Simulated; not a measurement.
# Dy2Cl2O4H4, r2SCAN: a self-consistent calculation at fixed positions

Program: an electronic-structure code (development build), plane waves with its own PAW datasets. The cell is strained, with displaced atoms. It was generated, and needn't be a real material.

## Input

Lengths are in Å, energies in eV and positions fractional. Keys for the starting density, mixing and convergence are left out.

```yaml
crystal:
  lattice:
    - [6.036548, -0.029777, 0.001934]
    - [-0.017527, 3.514139, -0.003836]
    - [-1.993676, 0.003224, 6.099774]
  atoms:
    - { symbol: Dy, position: [0.296414, 0.230119, 0.100365] }
    - { symbol: Dy, position: [0.704202, 0.754201, 0.901543] }
    - { symbol: Cl, position: [0.221486, 0.732846, 0.435019] }
    - { symbol: Cl, position: [0.750081, 0.276201, 0.556082] }
    - { symbol: O, position: [0.096908, 0.736713, 0.905698] }
    - { symbol: O, position: [0.895378, 0.214457, 0.077515] }
    - { symbol: H, position: [0.123104, 0.748975, 0.768834] }
    - { symbol: H, position: [0.899249, 0.247765, 0.23359] }
    - { symbol: O, position: [0.5603, 0.747502, 0.17464] }
    - { symbol: O, position: [0.419237, 0.242831, 0.812893] }
    - { symbol: H, position: [0.673683, 0.744362, 0.304474] }
    - { symbol: H, position: [0.330231, 0.246104, 0.68955] }
kpoints:
  mp_grid: { grid: [3, 5, 3], shift: [0.0, 0.0, 0.0] }
magnetization:
  spin_polarized: false
scf:
  occupations: { method: fermi_dirac, width: 0.1011 }
  lower_state_search: standard
hamiltonian:
  pseudopotentials: { kind: paw }
  xc: r2scan
basis:
  ecutwfc: 500
```

## Result

- Free energy: -25745.8295 eV per cell, -2145.4858 eV per atom (its zero depends on the PAW datasets)
- Energy extrapolated to zero smearing: -25745.5739 eV per cell
- Valence electrons: 82
- k-points at the start of the run: 23
- Spin: not polarised

Electrons near each atom are the smooth valence density's integral over a sphere (radii in Å: Dy 1.40, Cl 1.28, O 0.95, H 0.66). The spheres may overlap, only waves up to 11 Å⁻¹ are summed, and the values aren't ionic charges.

| Atom | Electrons |
|---|---|
| Dy 1 | 17.93 |
| Dy 2 | 17.97 |
| Cl 3 | 6.29 |
| Cl 4 | 6.29 |
| O 5 | 5.98 |
| O 6 | 5.95 |
| H 7 | 1.13 |
| H 8 | 0.96 |
| O 9 | 6.04 |
| O 10 | 6.11 |
| H 11 | 1.25 |
| H 12 | 1.59 |

Long-wave Fourier components of the smooth valence density, as its integral over the cell times exp(-iG·r), in electrons:

| h k l | d, Å | Re | Im |
|---|---|---|---|
| 0 0 1 | 6.100 | 31.0 | 0.25 |
| 1 0 0 | 5.738 | -9.27 | -0.42 |
| 1 0 -1 | 5.031 | 7.96 | -0.04 |
| 1 0 1 | 3.652 | -14.4 | 0.41 |
| 0 1 0 | 3.514 | 1.75 | 0.24 |
| 1 0 -2 | 3.125 | 17.6 | 0.17 |
| 0 0 2 | 3.050 | 9.95 | 0.21 |
| 0 1 -1 | 3.048 | 11.5 | 1.65 |
| 0 1 1 | 3.042 | -5.33 | -0.81 |
| 1 -1 0 | 3.010 | 15.7 | -1.31 |
| 1 1 0 | 2.983 | -16.1 | -0.10 |
| 2 0 -1 | 2.976 | -11.5 | 1.82 |
| 1 -1 -1 | 2.890 | 14.5 | 1.04 |
| 1 1 -1 | 2.871 | -13.4 | -0.06 |

This state isn't known to be the ground state.
